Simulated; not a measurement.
# Ag8S4, revPBE: a self-consistent calculation at fixed positions

Program: an electronic-structure code (development build), plane waves with its own PAW datasets. The cell matches entry 1509710 of the Crystallography Open Database, at 0.986 times its volume per atom.

## Input

Lengths are in Å, energies in eV and positions fractional. Keys for the starting density, mixing and convergence are left out.

```yaml
crystal:
  lattice:
    - [4.21120356, 0.0, 0.0]
    - [0.0, 6.8975752, 0.0]
    - [-6.02837124, 0.0, 7.31820785]
  atoms:
    - { symbol: Ag, position: [0.0712, 0.0169, 0.3075] }
    - { symbol: Ag, position: [0.9288, 0.5169, 0.1925] }
    - { symbol: Ag, position: [0.9288, 0.9831, 0.6925] }
    - { symbol: Ag, position: [0.0712, 0.4831, 0.8075] }
    - { symbol: Ag, position: [0.7259, 0.3213, 0.4362] }
    - { symbol: Ag, position: [0.2741, 0.8213, 0.0638] }
    - { symbol: Ag, position: [0.2741, 0.6787, 0.5638] }
    - { symbol: Ag, position: [0.7259, 0.1787, 0.9362] }
    - { symbol: S, position: [0.5, 0.2383, 0.1306] }
    - { symbol: S, position: [0.5, 0.7383, 0.3694] }
    - { symbol: S, position: [0.5, 0.7617, 0.8694] }
    - { symbol: S, position: [0.5, 0.2617, 0.6306] }
kpoints:
  mp_grid: { grid: [6, 3, 3], shift: [0.5, 0.5, 0.5] }
magnetization:
  spin_polarized: false
scf:
  occupations: { method: fermi_dirac }
  lower_state_search: "off"
hamiltonian:
  pseudopotentials: { kind: paw }
  xc: revpbe
basis:
  ecutwfc: 420
```

## Result

- Free energy: -64387.5464 eV per cell, -5365.6289 eV per atom (its zero depends on the PAW datasets)
- Energy extrapolated to zero smearing: -64387.5448 eV per cell
- Valence electrons: 176
- k-points at the start of the run: 18
- Spin: not polarised

Electrons near each atom are the smooth valence density's integral over a sphere (radii in Å: Ag 1.40, S 1.32). The spheres may overlap, only waves up to 11 Å⁻¹ are summed, and the values aren't ionic charges.

| Atom | Electrons |
|---|---|
| Ag 1 | 18.12 |
| Ag 2 | 18.12 |
| Ag 3 | 18.12 |
| Ag 4 | 18.12 |
| Ag 5 | 18.10 |
| Ag 6 | 18.10 |
| Ag 7 | 18.10 |
| Ag 8 | 18.10 |
| S 9 | 5.47 |
| S 10 | 5.47 |
| S 11 | 5.47 |
| S 12 | 5.47 |

Long-wave Fourier components of the smooth valence density, as its integral over the cell times exp(-iG·r), in electrons:

| h k l | d, Å | Re | Im |
|---|---|---|---|
| 0 1 1 | 5.019 | 3.99 | 0.00 |
| 0 1 -1 | 5.019 | 3.99 | 0.00 |
| 1 0 -2 | 4.003 | -20.2 | 0.00 |
| 0 0 2 | 3.659 | -4.14 | 0.00 |
| 1 1 -1 | 3.516 | 10.1 | 0.00 |
| 1 -1 -1 | 3.516 | 10.1 | 0.00 |
| 1 1 -2 | 3.462 | 25.2 | 0.00 |
| 1 -1 -2 | 3.462 | -25.2 | 0.00 |
| 0 2 0 | 3.449 | 6.72 | 0.00 |
| 1 0 0 | 3.250 | 28.1 | 0.00 |
| 0 1 2 | 3.232 | 26.5 | 0.00 |
| 0 1 -2 | 3.232 | -26.5 | 0.00 |
| 0 2 1 | 3.120 | 4.43 | 0.00 |
| 0 2 -1 | 3.120 | -4.43 | 0.00 |

This state isn't known to be the ground state.
